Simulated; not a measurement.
# ScC2, r2SCAN: a self-consistent calculation at fixed positions

Program: an electronic-structure code (development build), plane waves with its own PAW datasets. The cell is a known structure type with other elements put in, at an estimated volume, with no exact symmetry. It was generated, and needn't be a real material.

## Input

Lengths are in Å, energies in eV and positions fractional. Keys for the starting density, mixing and convergence are left out.

```yaml
crystal:
  lattice:
    - [-0.01111147, 3.56213697, -0.08058118]
    - [3.62737388, -0.01111147, 0.0020029]
    - [1.80645728, 1.84285755, -2.94689916]
  atoms:
    - { symbol: Sc, position: [0.002304, 0.010029, 0.981732] }
    - { symbol: C, position: [0.374365, 0.384057, 0.190898] }
    - { symbol: C, position: [0.588912, 0.584228, 0.777149] }
kpoints:
  mp_grid: { grid: [6, 6, 6], shift: [0.5, 0.5, 0.5] }
magnetization:
  spin_polarized: false
scf:
  occupations: { method: gaussian, width: 0.0457 }
  lower_state_search: "off"
hamiltonian:
  pseudopotentials: { kind: paw }
  xc: r2scan
basis:
  ecutwfc: 500
```

## Result

- Free energy: -2644.2981 eV per cell, -881.4327 eV per atom (its zero depends on the PAW datasets)
- Energy extrapolated to zero smearing: -2644.2972 eV per cell
- Valence electrons: 19
- k-points at the start of the run: 108
- Spin: not polarised

Electrons near each atom are the smooth valence density's integral over a sphere (radii in Å: Sc 1.40, C 1.06). The spheres may overlap, only waves up to 11 Å⁻¹ are summed, and the values aren't ionic charges.

| Atom | Electrons |
|---|---|
| Sc 1 | 9.51 |
| C 2 | 4.47 |
| C 3 | 4.47 |

Long-wave Fourier components of the smooth valence density, as its integral over the cell times exp(-iG·r), in electrons:

| h k l | d, Å | Re | Im |
|---|---|---|---|
| 1 0 1 | 3.099 | 2.53 | -0.22 |
| 0 1 0 | 3.078 | 2.46 | -0.81 |
| 0 1 1 | 3.076 | 2.66 | -0.44 |
| 1 0 0 | 2.975 | 2.58 | -0.53 |
| 0 0 1 | 2.905 | 7.01 | 0.79 |
| 1 -1 0 | 2.548 | 9.45 | 0.33 |
| 1 1 1 | 2.533 | 9.16 | 1.42 |
| 1 -1 1 | 1.948 | 4.58 | 0.72 |
| 1 1 2 | 1.940 | 4.41 | 0.84 |
| 1 -1 -1 | 1.885 | 4.23 | -0.29 |
| 1 1 0 | 1.880 | 4.27 | -0.17 |
| 0 2 1 | 1.814 | 5.44 | 0.56 |
| 2 0 1 | 1.780 | 5.21 | 0.92 |
| 1 0 2 | 1.735 | 3.52 | 0.80 |

This state isn't known to be the ground state.
